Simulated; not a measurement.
# Sb2Mn2Eu, r2SCAN +U: a self-consistent calculation at fixed positions

Program: an electronic-structure code (development build), plane waves with its own PAW datasets. The cell matches entry 1525185 of the Crystallography Open Database, at 1.043 times its volume per atom.

## Input

Lengths are in Å, energies in eV and positions fractional. Keys for the starting density, mixing and convergence are left out.

```yaml
crystal:
  lattice:
    - [4.63450756, 0.0, 0.0]
    - [-2.31725378, 4.01360524, 0.0]
    - [0.0, 0.0, 7.76812426]
  atoms:
    - { symbol: Sb, position: [0.3333, 0.6667, 0.26] }
    - { symbol: Sb, position: [0.6667, 0.3333, 0.74] }
    - { symbol: Mn, position: [0.3333, 0.6667, 0.62] }
    - { symbol: Mn, position: [0.6667, 0.3333, 0.38] }
    - { symbol: Eu, position: [0.0, 0.0, 0.0] }
kpoints:
  mp_grid: { grid: [5, 5, 3], shift: [0.0, 0.0, 0.0] }
magnetization:
  spin_polarized: true
scf:
  occupations: { method: fermi_dirac }
hamiltonian:
  pseudopotentials: { kind: paw }
  xc: r2scan
  hubbard:
    projectors: all-electron-ortho-atomic
    sites:
      - { species: Eu, l: f, u_eff: 7.33 }
      - { species: Mn, l: d, u_eff: 6.74 }
basis:
  ecutwfc: 500
```

## Result

- Free energy: -29587.5705 eV per cell, -5917.5141 eV per atom (its zero depends on the PAW datasets)
- Energy extrapolated to zero smearing: -29587.5700 eV per cell
- Valence electrons: 77
- k-points at the start of the run: 38 (the crystal's symmetry wasn't imposed)
- Spin: collinear
- Total spin moment of the cell: about 7.0 μB

Electrons near each atom are the smooth valence density's integral over a sphere (radii in Å: Sb 1.40, Mn 1.40, Eu 1.40). The spheres may overlap, only waves up to 11 Å⁻¹ are summed, and the values aren't ionic charges. The spin moments are the program's own, from other spheres that don't overlap.

| Atom | Electrons | Spin moment, μB |
|---|---|---|
| Sb 1 | 13.33 | 0.01 |
| Sb 2 | 13.33 | -0.06 |
| Mn 3 | 13.79 | 4.69 |
| Mn 4 | 13.79 | -4.71 |
| Eu 5 | 14.81 | 6.99 |

Long-wave Fourier components of the smooth valence density, as its integral over the cell times exp(-iG·r), in electrons:

| h k l | d, Å | Re | Im |
|---|---|---|---|
| 0 0 1 | 7.768 | -6.80 | 0.00 |
| 0 1 0 | 4.014 | -10.8 | 0.00 |
| 1 0 0 | 4.014 | -10.8 | 0.00 |
| 1 -1 0 | 4.014 | -10.8 | 0.00 |
| 0 0 2 | 3.884 | -8.18 | 0.00 |
| 0 1 1 | 3.566 | 24.3 | 0.00 |
| 0 1 -1 | 3.566 | 15.6 | 0.00 |
| 1 0 1 | 3.566 | 15.6 | 0.00 |
| 1 0 -1 | 3.566 | 24.3 | 0.00 |
| 1 -1 1 | 3.566 | 24.3 | 0.00 |
| 1 -1 -1 | 3.566 | 15.6 | 0.00 |
| 0 1 2 | 2.791 | 32.0 | 0.00 |
| 0 1 -2 | 2.791 | 1.73 | 0.00 |
| 1 0 2 | 2.791 | 1.73 | 0.00 |

This state isn't known to be the ground state.
